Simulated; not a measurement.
# Nb4Pt4Si4, a composed functional: a self-consistent calculation at fixed positions

Program: an electronic-structure code (development build), plane waves with its own PAW datasets. The cell is a crystal's, with a point defect. It was generated, and needn't be a real material.

## Input

Lengths are in Å, energies in eV and positions fractional. Keys for the starting density, mixing and convergence are left out.

```yaml
crystal:
  lattice:
    - [6.410112, -0.041499, -0.054417]
    - [-0.024708, 3.83062, 0.008161]
    - [-0.062438, 0.015727, 7.497583]
  atoms:
    - { symbol: Nb, position: [0.031915, 0.225857, 0.147649] }
    - { symbol: Nb, position: [0.453568, 0.728158, 0.675582] }
    - { symbol: Nb, position: [0.509777, 0.254984, 0.327735] }
    - { symbol: Nb, position: [0.970208, 0.738285, 0.824551] }
    - { symbol: Pt, position: [0.127884, 0.254884, 0.553512] }
    - { symbol: Pt, position: [0.346113, 0.750915, 0.072338] }
    - { symbol: Si, position: [0.642749, 0.230621, 0.935292] }
    - { symbol: Pt, position: [0.845086, 0.720685, 0.435604] }
    - { symbol: Si, position: [0.731977, 0.228847, 0.640908] }
    - { symbol: Si, position: [0.732993, 0.71546, 0.139393] }
    - { symbol: Si, position: [0.264224, 0.22734, 0.89648] }
    - { symbol: Pt, position: [0.235202, 0.737134, 0.389435] }
kpoints:
  mp_grid: { grid: [3, 5, 3], shift: [0.0, 0.5, 0.0] }
magnetization:
  spin_polarized: false
scf:
  occupations: { method: fermi_dirac }
  lower_state_search: "off"
hamiltonian:
  pseudopotentials: { kind: paw }
  xc: { exchange: r2scan, correlation: pbe }
basis:
  ecutwfc: 500
```

## Result

- Free energy: -70951.7742 eV per cell, -5912.6478 eV per atom (its zero depends on the PAW datasets)
- Energy extrapolated to zero smearing: -70951.6631 eV per cell
- Valence electrons: 140
- k-points at the start of the run: 23
- Spin: not polarised

Electrons near each atom are the smooth valence density's integral over a sphere (radii in Å: Nb 1.40, Pt 1.40, Si 1.40). The spheres may overlap, only waves up to 11 Å⁻¹ are summed, and the values aren't ionic charges.

| Atom | Electrons |
|---|---|
| Nb 1 | 11.37 |
| Nb 2 | 11.36 |
| Nb 3 | 11.34 |
| Nb 4 | 11.26 |
| Pt 5 | 17.50 |
| Pt 6 | 17.49 |
| Si 7 | 3.64 |
| Pt 8 | 17.35 |
| Si 9 | 3.89 |
| Si 10 | 3.93 |
| Si 11 | 4.13 |
| Pt 12 | 17.82 |

Long-wave Fourier components of the smooth valence density, as the integral over the cell of the density times exp(-iG·r), in electrons:

| h k l | d, Å | Re | Im |
|---|---|---|---|
| 0 0 1 | 7.497 | -21.5 | -14.4 |
| 1 0 0 | 6.409 | 9.79 | -24.6 |
| 1 0 -1 | 4.912 | -2.30 | -3.70 |
| 1 0 1 | 4.832 | -13.9 | 2.94 |
| 0 1 0 | 3.830 | -4.23 | 22.2 |
| 0 0 2 | 3.748 | 13.4 | 2.24 |
| 0 1 1 | 3.417 | 3.17 | 0.33 |
| 0 1 -1 | 3.405 | 5.34 | 0.74 |
| 1 -1 0 | 3.307 | -2.60 | 5.02 |
| 1 1 0 | 3.269 | 2.80 | -6.76 |
| 1 0 -2 | 3.260 | 18.4 | -11.6 |
| 1 0 2 | 3.212 | -1.41 | -3.41 |
| 2 0 0 | 3.204 | 2.40 | 9.20 |
| 1 -1 -1 | 3.039 | -6.72 | -1.61 |

This state isn't known to be the ground state.
